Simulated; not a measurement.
# Sm2Ni2Al8, r2SCAN: a self-consistent calculation at fixed positions

Program: an electronic-structure code (development build), plane waves with its own PAW datasets. The cell is strained, with displaced atoms. It was generated, and needn't be a real material.

## Input

Lengths are in Å, energies in eV and positions fractional. Keys for the starting density, mixing and convergence are left out.

```yaml
crystal:
  lattice:
    - [3.952798, -0.012312, -0.044575]
    - [1.999824, -7.741433, -0.119301]
    - [0.071955, -0.082307, -6.497595]
  atoms:
    - { symbol: Sm, position: [0.365102, 0.27124, 0.761011] }
    - { symbol: Sm, position: [0.643883, 0.792446, 0.309758] }
    - { symbol: Ni, position: [0.690425, 0.57544, 0.773029] }
    - { symbol: Ni, position: [0.274964, 0.432513, 0.242558] }
    - { symbol: Al, position: [0.205309, 0.624043, 0.916998] }
    - { symbol: Al, position: [0.74142, 0.376864, 0.457032] }
    - { symbol: Al, position: [0.814012, 0.409443, 0.055813] }
    - { symbol: Al, position: [0.18196, 0.636033, 0.551289] }
    - { symbol: Al, position: [0.602114, 0.835665, 0.743427] }
    - { symbol: Al, position: [0.465238, 0.191587, 0.243116] }
    - { symbol: Al, position: [0.968639, 0.002968, 0.018088] }
    - { symbol: Al, position: [0.031763, 0.015778, 0.506761] }
kpoints:
  mp_grid: { grid: [5, 3, 3], shift: [0.0, 0.0, 0.5] }
magnetization:
  spin_polarized: false
scf:
  occupations: { method: fermi_dirac }
  lower_state_search: standard
hamiltonian:
  pseudopotentials: { kind: paw }
  xc: r2scan
basis:
  ecutwfc: 500
```

## Result

- Free energy: -32522.3470 eV per cell, -2710.1956 eV per atom (its zero depends on the PAW datasets)
- Energy extrapolated to zero smearing: -32522.1798 eV per cell
- Valence electrons: 92
- k-points at the start of the run: 23
- Spin: not polarised

Electrons near each atom are the smooth valence density's integral over a sphere (radii in Å: Sm 1.40, Ni 1.38, Al 1.40). The spheres may overlap, only waves up to 11 Å⁻¹ are summed, and the values aren't ionic charges.

| Atom | Electrons |
|---|---|
| Sm 1 | 13.86 |
| Sm 2 | 13.90 |
| Ni 3 | 18.56 |
| Ni 4 | 18.40 |
| Al 5 | 2.78 |
| Al 6 | 2.49 |
| Al 7 | 2.64 |
| Al 8 | 2.56 |
| Al 9 | 2.58 |
| Al 10 | 2.99 |
| Al 11 | 1.99 |
| Al 12 | 2.07 |

Long-wave Fourier components of the smooth valence density, as its integral over the cell times exp(-iG·r), in electrons:

| h k l | d, Å | Re | Im |
|---|---|---|---|
| 0 1 0 | 7.733 | -29.3 | 0.45 |
| 0 0 1 | 6.495 | -1.13 | 1.05 |
| 0 1 1 | 5.036 | 0.47 | -8.73 |
| 0 1 -1 | 4.913 | -9.01 | -0.19 |
| 0 2 0 | 3.867 | 0.48 | 7.30 |
| 1 1 0 | 3.834 | -19.7 | 4.03 |
| 1 0 0 | 3.824 | -20.2 | 0.03 |
| 0 2 1 | 3.360 | 29.0 | -5.57 |
| 1 1 1 | 3.343 | 19.5 | 4.62 |
| 1 0 1 | 3.317 | -11.9 | -5.31 |
| 0 2 -1 | 3.286 | -19.7 | -0.03 |
| 1 0 -1 | 3.273 | 14.0 | 1.84 |
| 1 1 -1 | 3.262 | -15.4 | -3.56 |
| 0 0 2 | 3.247 | -41.8 | 10.2 |

This state isn't known to be the ground state.
